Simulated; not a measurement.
# Co4Sc2Sn2, r2SCAN: a self-consistent calculation at fixed positions

Program: an electronic-structure code (development build), plane waves with its own PAW datasets. The cell is strained, with displaced atoms. It was generated, and needn't be a real material.

## Input

Lengths are in Å, energies in eV and positions fractional. Keys for the starting density, mixing and convergence are left out.

```yaml
crystal:
  lattice:
    - [-3.163607, 0.039556, 3.159035]
    - [3.04871, 0.049627, 3.044138]
    - [0.010071, 6.140648, 0.089184]
  atoms:
    - { symbol: Co, position: [0.003838, 0.510101, 0.235463] }
    - { symbol: Co, position: [0.521241, 0.957568, 0.765426] }
    - { symbol: Co, position: [0.996818, 0.487464, 0.769092] }
    - { symbol: Co, position: [0.506891, 0.989741, 0.255812] }
    - { symbol: Sc, position: [0.984662, 0.996661, 0.507377] }
    - { symbol: Sc, position: [0.474865, 0.490982, 0.995772] }
    - { symbol: Sn, position: [0.998031, 0.005031, 0.996872] }
    - { symbol: Sn, position: [0.506976, 0.511927, 0.50747] }
kpoints:
  mp_grid: { grid: [4, 4, 3], shift: [0.5, 0.5, 0.0] }
magnetization:
  spin_polarized: false
scf:
  occupations: { method: fermi_dirac, width: 0.0938 }
  lower_state_search: "off"
hamiltonian:
  pseudopotentials: { kind: paw }
  xc: r2scan
basis:
  ecutwfc: 500
```

## Result

- Free energy: -36886.1329 eV per cell, -4610.7666 eV per atom (its zero depends on the PAW datasets)
- Energy extrapolated to zero smearing: -36886.0235 eV per cell
- Valence electrons: 118
- k-points at the start of the run: 24
- Spin: not polarised

Electrons near each atom are the smooth valence density's integral over a sphere (radii in Å: Co 1.39, Sc 1.40, Sn 1.40). The spheres may overlap, only waves up to 11 Å⁻¹ are summed, and the values aren't ionic charges.

| Atom | Electrons |
|---|---|
| Co 1 | 16.77 |
| Co 2 | 16.88 |
| Co 3 | 16.86 |
| Co 4 | 16.76 |
| Sc 5 | 9.76 |
| Sc 6 | 9.92 |
| Sn 7 | 12.59 |
| Sn 8 | 12.48 |

Long-wave Fourier components of the smooth valence density, as the integral over the cell of the density times exp(-iG·r), in electrons:

| h k l | d, Å | Re | Im |
|---|---|---|---|
| 0 0 1 | 6.139 | 4.31 | 1.38 |
| 1 0 0 | 4.470 | 0.19 | 2.65 |
| 0 1 0 | 4.307 | -0.46 | 4.76 |
| 1 0 1 | 3.645 | 4.58 | -2.02 |
| 1 0 -1 | 3.583 | 8.26 | -2.02 |
| 0 1 1 | 3.565 | 1.22 | -1.86 |
| 0 1 -1 | 3.489 | 2.78 | -0.70 |
| 1 -1 0 | 3.104 | -20.6 | 8.51 |
| 1 1 0 | 3.099 | -21.7 | -1.13 |
| 0 0 2 | 3.069 | -20.9 | 3.43 |
| 1 1 1 | 2.799 | 0.31 | 2.25 |
| 1 -1 -1 | 2.775 | 1.49 | -1.20 |
| 1 -1 1 | 2.766 | -7.86 | 2.62 |
| 1 1 -1 | 2.735 | -6.83 | 0.00 |

This state isn't known to be the ground state. Spin polarisation was switched off, and a magnetic state may lie much lower.
